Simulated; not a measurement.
# S4LiFe2, r2SCAN: a self-consistent calculation at fixed positions

Program: an electronic-structure code (development build), plane waves with its own PAW datasets. The cell is a crystal's, with a point defect. It was generated, and needn't be a real material.

## Input

Lengths are in Å, energies in eV and positions fractional. Keys for the starting density, mixing and convergence are left out.

```yaml
crystal:
  lattice:
    - [4.94928, 2.830518, 0.017473]
    - [-1.703892, 2.924278, 0.001032]
    - [3.341513, -0.036099, 6.016726]
  atoms:
    - { symbol: S, position: [0.04601, 0.618091, 0.239574] }
    - { symbol: S, position: [0.547986, 0.108437, 0.230314] }
    - { symbol: S, position: [0.455344, 0.887455, 0.763726] }
    - { symbol: S, position: [0.95585, 0.388541, 0.761527] }
    - { symbol: Li, position: [0.236736, 0.766299, 0.510124] }
    - { symbol: Fe, position: [0.010682, 0.004176, 0.989139] }
    - { symbol: Fe, position: [0.491354, 0.498237, 0.012736] }
kpoints:
  mp_grid: { grid: [4, 6, 3], shift: [0.5, 0.5, 0.0] }
magnetization:
  spin_polarized: false
scf:
  occupations: { method: fermi_dirac }
  lower_state_search: "off"
hamiltonian:
  pseudopotentials: { kind: paw }
  xc: r2scan
basis:
  ecutwfc: 500
```

## Result

- Free energy: -12802.6897 eV per cell, -1828.9557 eV per atom (its zero depends on the PAW datasets)
- Energy extrapolated to zero smearing: -12802.5183 eV per cell
- Valence electrons: 59
- k-points at the start of the run: 36
- Spin: not polarised

Electrons near each atom are the smooth valence density's integral over a sphere (radii in Å: S 1.32, Li 1.40, Fe 1.40). The spheres may overlap, only waves up to 11 Å⁻¹ are summed, and the values aren't ionic charges.

| Atom | Electrons |
|---|---|
| S 1 | 5.26 |
| S 2 | 5.34 |
| S 3 | 5.27 |
| S 4 | 5.34 |
| Li 5 | 2.95 |
| Fe 6 | 15.72 |
| Fe 7 | 15.77 |

Long-wave Fourier components of the smooth valence density, as its integral over the cell times exp(-iG·r), in electrons:

| h k l | d, Å | Re | Im |
|---|---|---|---|
| 0 0 1 | 6.008 | 28.1 | 0.01 |
| 1 0 1 | 5.163 | -0.29 | 2.76 |
| 1 0 0 | 5.139 | 0.22 | -4.02 |
| 1 0 2 | 3.287 | -0.02 | 0.48 |
| 1 0 -1 | 3.268 | -0.54 | -1.34 |
| 0 1 0 | 3.258 | 0.30 | 1.60 |
| 0 1 -1 | 3.257 | -0.04 | -4.06 |
| 0 0 2 | 3.004 | 14.2 | -0.67 |
| 1 -1 1 | 2.921 | 19.4 | 0.10 |
| 1 1 0 | 2.900 | 18.8 | -0.28 |
| 2 0 1 | 2.851 | 19.5 | -0.18 |
| 1 -1 2 | 2.629 | 25.7 | -0.26 |
| 1 -1 0 | 2.624 | 12.0 | -0.27 |
| 1 1 1 | 2.615 | 25.4 | -0.30 |

This state isn't known to be the ground state.
